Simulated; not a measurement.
# I4Bi4, RPBE: a self-consistent calculation at fixed positions

Program: an electronic-structure code (development build), plane waves with its own PAW datasets. The cell is strained, with displaced atoms. It was generated, and needn't be a real material.

## Input

Lengths are in Å, energies in eV and positions fractional. Keys for the starting density, mixing and convergence are left out.

```yaml
crystal:
  lattice:
    - [0.012791, 4.580645, 0.010883]
    - [7.397739, -2.269553, 0.059173]
    - [3.224662, -0.015237, -10.003384]
  atoms:
    - { symbol: I, position: [0.897612, 0.676172, 0.627497] }
    - { symbol: I, position: [0.1183, 0.271255, 0.384191] }
    - { symbol: Bi, position: [0.227839, 0.400644, 0.707944] }
    - { symbol: Bi, position: [0.824711, 0.62134, 0.283658] }
    - { symbol: Bi, position: [0.815604, 0.664734, 0.971387] }
    - { symbol: Bi, position: [0.186522, 0.366692, 0.030572] }
    - { symbol: I, position: [0.524974, 0.093488, 0.74719] }
    - { symbol: I, position: [0.507804, 0.950023, 0.201549] }
kpoints:
  mp_grid: { grid: [4, 3, 2], shift: [0.0, 0.5, 0.5] }
magnetization:
  spin_polarized: false
scf:
  occupations: { method: fermi_dirac, width: 0.0225 }
  lower_state_search: "off"
hamiltonian:
  pseudopotentials: { kind: paw }
  xc: rpbe
basis:
  ecutwfc: 420
```

## Result

- Free energy: -79738.3654 eV per cell, -9967.2957 eV per atom (its zero depends on the PAW datasets)
- Energy extrapolated to zero smearing: -79738.3654 eV per cell
- Valence electrons: 128
- k-points at the start of the run: 12
- Spin: not polarised

Electrons near each atom are the smooth valence density's integral over a sphere (radii in Å: I 1.40, Bi 1.40). The spheres may overlap, only waves up to 11 Å⁻¹ are summed, and the values aren't ionic charges.

| Atom | Electrons |
|---|---|
| I 1 | 15.11 |
| I 2 | 15.03 |
| Bi 3 | 12.67 |
| Bi 4 | 12.58 |
| Bi 5 | 12.75 |
| Bi 6 | 12.74 |
| I 7 | 15.09 |
| I 8 | 15.04 |

Long-wave Fourier components of the smooth valence density, as the integral over the cell of the density times exp(-iG·r), in electrons:

| h k l | d, Å | Re | Im |
|---|---|---|---|
| 0 0 1 | 10.031 | 2.27 | 1.26 |
| 0 1 0 | 7.067 | -17.0 | -2.40 |
| 0 1 1 | 6.814 | 5.21 | -0.16 |
| 0 1 -1 | 5.104 | -4.54 | 9.30 |
| 0 0 2 | 5.016 | -22.6 | -9.77 |
| 0 1 2 | 4.826 | -4.51 | 0.66 |
| 1 0 0 | 4.366 | 8.83 | 0.55 |
| 1 -1 0 | 4.349 | 4.53 | -2.71 |
| 1 0 1 | 4.138 | -8.11 | -0.61 |
| 1 -1 -1 | 4.138 | -12.2 | 4.45 |
| 1 0 -1 | 3.881 | -13.1 | 4.33 |
| 1 -1 1 | 3.857 | 8.11 | 1.42 |
| 0 2 1 | 3.696 | 21.8 | 7.02 |
| 0 1 -2 | 3.613 | -29.5 | 3.06 |

This state isn't known to be the ground state.
